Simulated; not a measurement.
# Te6Rb, a composed functional: a self-consistent calculation at fixed positions

Program: an electronic-structure code (development build), plane waves with its own PAW datasets. The system is an isolated atom, molecule or cluster in a periodic box.

## Input

Lengths are in Å, energies in eV and positions fractional. Keys for the starting density, mixing and convergence are left out.

```yaml
crystal:
  lattice:
    - [15.253833, 0.0, 0.0]
    - [0.0, 15.253833, 0.0]
    - [0.0, 0.0, 15.253833]
  atoms:
    - { symbol: Te, position: [0.356264943, 0.417014418, 0.34456681] }
    - { symbol: Te, position: [0.5, 0.665971164, 0.34456681] }
    - { symbol: Te, position: [0.356264943, 0.582985582, 0.65543319] }
    - { symbol: Te, position: [0.643735057, 0.417014418, 0.34456681] }
    - { symbol: Rb, position: [0.5, 0.5, 0.5] }
    - { symbol: Te, position: [0.5, 0.334028836, 0.65543319] }
    - { symbol: Te, position: [0.643735057, 0.582985582, 0.65543319] }
kpoints:
  mp_grid: { grid: [1, 1, 1], shift: [0.0, 0.0, 0.0] }
magnetization:
  spin_polarized: false
scf:
  occupations: { method: fermi_dirac }
  lower_state_search: "off"
hamiltonian:
  pseudopotentials: { kind: paw }
  xc: { exchange: rpw86, correlation: pbe }
total_charge: 1
basis:
  ecutwfc: 420
```

## Result

- Free energy: -45477.8768 eV per cell, -6496.8395 eV per atom (its zero depends on the PAW datasets)
- Energy extrapolated to zero smearing: -45477.2921 eV per cell
- Valence electrons: 104
- k-points at the start of the run: 1
- Spin: not polarised

Electrons near each atom are the smooth valence density's integral over a sphere (radii in Å: Te 1.40, Rb 1.40). The spheres may overlap, only waves up to 11 Å⁻¹ are summed, and the values aren't ionic charges.

| Atom | Electrons |
|---|---|
| Te 1 | 13.76 |
| Te 2 | 13.76 |
| Te 3 | 13.76 |
| Te 4 | 13.76 |
| Rb 5 | 7.49 |
| Te 6 | 13.76 |
| Te 7 | 13.76 |

Long-wave Fourier components of the smooth valence density, as its integral over the cell times exp(-iG·r), in electrons:

| h k l | d, Å | Re | Im |
|---|---|---|---|
| 0 0 1 | 15.254 | -60.4 | 0.00 |
| 0 1 0 | 15.254 | -77.8 | 0.00 |
| 1 0 0 | 15.254 | -77.8 | 0.00 |
| 0 1 1 | 10.786 | 42.8 | 0.00 |
| 0 1 -1 | 10.786 | 49.4 | 0.00 |
| 1 0 1 | 10.786 | 46.1 | 0.00 |
| 1 0 -1 | 10.786 | 46.1 | 0.00 |
| 1 1 0 | 10.786 | 56.0 | 0.00 |
| 1 -1 0 | 10.786 | 56.0 | 0.00 |
| 1 1 1 | 8.807 | -40.0 | 0.00 |
| 1 1 -1 | 8.807 | -28.1 | 0.00 |
| 1 -1 1 | 8.807 | -28.1 | 0.00 |
| 1 -1 -1 | 8.807 | -40.0 | 0.00 |
| 0 0 2 | 7.627 | -24.3 | 0.00 |

This state isn't known to be the ground state.
